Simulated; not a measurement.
# O4C4H2Ho2, r2SCAN: a self-consistent calculation at fixed positions

Program: an electronic-structure code (development build), plane waves with its own PAW datasets. The cell is a slab in vacuum. It was generated, and needn't be a real material.

## Input

Lengths are in Å, energies in eV and positions fractional. Keys for the starting density, mixing and convergence are left out.

```yaml
crystal:
  lattice:
    - [8.100671, 0.0, 0.0]
    - [-0.108163, 3.655581, 0.0]
    - [0.0, 0.0, 21.46274347]
  atoms:
    - { symbol: O, position: [0.721906, 0.890409, 0.39603511] }
    - { symbol: O, position: [0.347089, 0.206321, 0.48024664] }
    - { symbol: O, position: [0.710882, 0.698013, 0.50600014] }
    - { symbol: O, position: [0.488216, 0.579833, 0.60396489] }
    - { symbol: C, position: [0.806389, 0.862162, 0.45481774] }
    - { symbol: C, position: [0.274105, 0.238941, 0.4257015] }
    - { symbol: C, position: [0.970061, 0.001773, 0.46401918] }
    - { symbol: C, position: [0.091722, 0.097075, 0.41224941] }
    - { symbol: H, position: [0.034239, 0.981369, 0.51362784] }
    - { symbol: H, position: [0.170384, 0.31521, 0.58978289] }
    - { symbol: Ho, position: [0.747343, 0.63325, 0.59437645] }
    - { symbol: Ho, position: [0.444409, 0.652932, 0.51253498] }
kpoints:
  mp_grid: { grid: [3, 5, 1], shift: [0.5, 0.0, 0.0] }
magnetization:
  spin_polarized: false
scf:
  occupations: { method: fermi_dirac }
  lower_state_search: standard
hamiltonian:
  pseudopotentials: { kind: paw }
  xc: r2scan
efield:
  axis: 3
  dipole_correction: true
basis:
  ecutwfc: 500
```

## Result

- Free energy: -25959.0134 eV per cell, -2163.2511 eV per atom (its zero depends on the PAW datasets)
- Energy extrapolated to zero smearing: -25958.6058 eV per cell
- Valence electrons: 84
- k-points at the start of the run: 8
- Spin: not polarised

Electrons near each atom are the smooth valence density's integral over a sphere (radii in Å: O 0.95, C 1.06, H 0.66, Ho 1.40). The spheres may overlap, only waves up to 11 Å⁻¹ are summed, and the values aren't ionic charges.

| Atom | Electrons |
|---|---|
| O 1 | 5.58 |
| O 2 | 6.03 |
| O 3 | 5.94 |
| O 4 | 5.67 |
| C 5 | 4.49 |
| C 6 | 4.23 |
| C 7 | 4.32 |
| C 8 | 3.75 |
| H 9 | 0.75 |
| H 10 | 0.49 |
| Ho 11 | 19.31 |
| Ho 12 | 19.49 |

Long-wave Fourier components of the smooth valence density, as its integral over the cell times exp(-iG·r), in electrons:

| h k l | d, Å | Re | Im |
|---|---|---|---|
| 0 0 1 | 21.463 | -75.6 | 7.38 |
| 0 0 2 | 10.731 | 53.7 | -11.6 |
| 1 0 0 | 8.097 | -21.4 | 16.1 |
| 1 0 1 | 7.576 | 12.2 | -18.9 |
| 1 0 -1 | 7.576 | 28.2 | -5.93 |
| 0 0 3 | 7.154 | -27.0 | 11.0 |
| 1 0 2 | 6.464 | -4.03 | 13.9 |
| 1 0 -2 | 6.464 | -30.6 | -7.84 |
| 0 0 4 | 5.366 | 5.12 | -6.07 |
| 1 0 3 | 5.361 | -0.15 | -3.97 |
| 1 0 -3 | 5.361 | 28.1 | 20.1 |
| 1 0 4 | 4.473 | -1.04 | -6.04 |
| 1 0 -4 | 4.473 | -22.1 | -26.8 |
| 0 0 5 | 4.293 | 5.53 | -0.81 |

This state isn't known to be the ground state.
